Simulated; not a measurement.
# N2SrC, r2SCAN: a self-consistent calculation at fixed positions

Program: an electronic-structure code (development build), plane waves with its own PAW datasets. The cell is a known structure type with other elements put in, at an estimated volume. It was generated, and needn't be a real material.

## Input

Lengths are in Å, energies in eV and positions fractional. Keys for the starting density, mixing and convergence are left out.

```yaml
crystal:
  lattice:
    - [1.326777, -3.653211, 0.0]
    - [0.0, 2.067535, -3.291145]
    - [4.366096, 3.653211, 0.0]
  atoms:
    - { symbol: "N", position: [0.422, 0.578, 0.266] }
    - { symbol: "N", position: [0.578, 0.422, 0.734] }
    - { symbol: Sr, position: [0.0, 0.0, 0.0] }
    - { symbol: C, position: [0.5, 0.5, 0.5] }
kpoints:
  mp_grid: { grid: [6, 6, 4], shift: [0.5, 0.5, 0.5] }
magnetization:
  spin_polarized: false
scf:
  occupations: { method: fermi_dirac }
  lower_state_search: "off"
hamiltonian:
  pseudopotentials: { kind: paw }
  xc: r2scan
basis:
  ecutwfc: 500
```

## Result

- Free energy: -4580.2945 eV per cell, -1145.0736 eV per atom (its zero depends on the PAW datasets)
- Energy extrapolated to zero smearing: -4580.2945 eV per cell
- Valence electrons: 24
- k-points at the start of the run: 42
- Spin: not polarised

Electrons near each atom are the smooth valence density's integral over a sphere (radii in Å: N 1.02, Sr 1.40, C 1.06). The spheres may overlap, only waves up to 11 Å⁻¹ are summed, and the values aren't ionic charges.

| Atom | Electrons |
|---|---|
| N 1 | 5.37 |
| N 2 | 5.37 |
| Sr 3 | 8.04 |
| C 4 | 5.26 |

Long-wave Fourier components of the smooth valence density, as the integral over the cell of the density times exp(-iG·r), in electrons:

| h k l | d, Å | Re | Im |
|---|---|---|---|
| 0 0 1 | 5.232 | 3.27 | 0.00 |
| 0 1 0 | 3.291 | -3.83 | 0.00 |
| 1 0 0 | 3.291 | -3.83 | 0.00 |
| 1 -1 -1 | 3.291 | -3.83 | 0.00 |
| 0 1 1 | 3.093 | 11.0 | 0.00 |
| 1 0 -1 | 3.093 | 11.0 | 0.00 |
| 1 -1 0 | 3.093 | 11.0 | 0.00 |
| 0 0 2 | 2.616 | -0.47 | 0.00 |
| 0 1 -1 | 2.555 | 3.18 | 0.00 |
| 1 0 1 | 2.555 | 3.18 | 0.00 |
| 1 -1 -2 | 2.555 | 3.18 | 0.00 |
| 1 0 -2 | 2.296 | 5.83 | 0.00 |
| 0 1 2 | 2.296 | 5.83 | 0.00 |
| 1 -1 1 | 2.296 | 5.83 | 0.00 |

This state isn't known to be the ground state.
